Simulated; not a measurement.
# Er2Ni2Si6, a composed functional +U: a self-consistent calculation at fixed positions

Program: an electronic-structure code (development build), plane waves with its own PAW datasets. The cell is strained, with displaced atoms. It was generated, and needn't be a real material.

## Input

Lengths are in Å, energies in eV and positions fractional. Keys for the starting density, mixing and convergence are left out.

```yaml
crystal:
  lattice:
    - [3.882582, 0.040721, 0.055077]
    - [1.832353, -10.201785, 0.15675]
    - [-0.055304, 0.048498, -3.825959]
  symmetry: { detect: false, time_reversal: true }
  atoms:
    - { symbol: Er, position: [0.278837, 0.327911, 0.495061] }
    - { symbol: Er, position: [0.716453, 0.66917, 0.477737] }
    - { symbol: Ni, position: [0.112429, 0.779334, 0.026982] }
    - { symbol: Ni, position: [0.879448, 0.229637, 0.015658] }
    - { symbol: Si, position: [0.023547, 0.888136, 0.525255] }
    - { symbol: Si, position: [0.969984, 0.114395, 0.492106] }
    - { symbol: Si, position: [0.219218, 0.570508, 0.97447] }
    - { symbol: Si, position: [0.785183, 0.434262, 0.996803] }
    - { symbol: Si, position: [0.520218, 0.104334, 0.002775] }
    - { symbol: Si, position: [0.516818, 0.878619, 0.98221] }
kpoints:
  mp_grid: { grid: [5, 2, 5], shift: [0.0, 0.0, 0.5] }
magnetization:
  spin_polarized: false
scf:
  occupations: { method: cold, width: 0.2147 }
hamiltonian:
  pseudopotentials: { kind: paw }
  xc: { exchange: { pbe: 0.51, b88: 0.49 }, correlation: lyp }
  hubbard:
    projectors: all-electron-ortho-atomic
    sites:
      - { species: Er, l: f, u_eff: 6.94 }
      - { species: Ni, l: d, u_eff: 5.23 }
basis:
  ecutwfc: 420
```

## Result

- Free energy: -39693.8486 eV per cell, -3969.3849 eV per atom (its zero depends on the PAW datasets)
- Energy extrapolated to zero smearing: -39693.8599 eV per cell
- Valence electrons: 104
- k-points at the start of the run: 26
- Spin: not polarised

Electrons near each atom are the smooth valence density's integral over a sphere (radii in Å: Er 1.40, Ni 1.38, Si 1.40). The spheres may overlap, only waves up to 11 Å⁻¹ are summed, and the values aren't ionic charges.

| Atom | Electrons |
|---|---|
| Er 1 | 20.33 |
| Er 2 | 20.35 |
| Ni 3 | 18.78 |
| Ni 4 | 18.69 |
| Si 5 | 3.78 |
| Si 6 | 3.76 |
| Si 7 | 3.79 |
| Si 8 | 3.85 |
| Si 9 | 3.78 |
| Si 10 | 3.93 |

Eigenvalues of the Hubbard occupation matrices (for one spin):

- Er 1 4f: 0.00 0.98 0.98 0.98 0.99 0.99 0.99
- Er 2 4f: 0.00 0.98 0.98 0.98 0.99 0.99 0.99
- Ni 3 3d: 0.87 0.90 0.91 0.92 0.93
- Ni 4 3d: 0.88 0.90 0.91 0.92 0.93

Long-wave Fourier components of the smooth valence density, as its integral over the cell times exp(-iG·r), in electrons:

| h k l | d, Å | Re | Im |
|---|---|---|---|
| 0 1 0 | 10.218 | -10.4 | 0.01 |
| 0 2 0 | 5.109 | -46.2 | 1.35 |
| 1 0 0 | 3.828 | 16.8 | 0.98 |
| 0 0 1 | 3.824 | 0.36 | -6.21 |
| 1 1 0 | 3.797 | -1.02 | -0.51 |
| 0 1 -1 | 3.612 | 14.9 | -0.47 |
| 0 1 1 | 3.551 | 19.0 | 0.88 |
| 0 3 0 | 3.406 | 14.5 | 1.83 |
| 1 -1 0 | 3.404 | 12.1 | -0.23 |
| 1 2 0 | 3.341 | 13.2 | 1.48 |
| 0 2 -1 | 3.100 | -7.37 | -3.41 |
| 0 2 1 | 3.024 | -9.71 | 6.64 |
| 1 -2 0 | 2.845 | -43.3 | -1.83 |
| 1 3 0 | 2.784 | -26.1 | 1.24 |

This state isn't known to be the ground state.
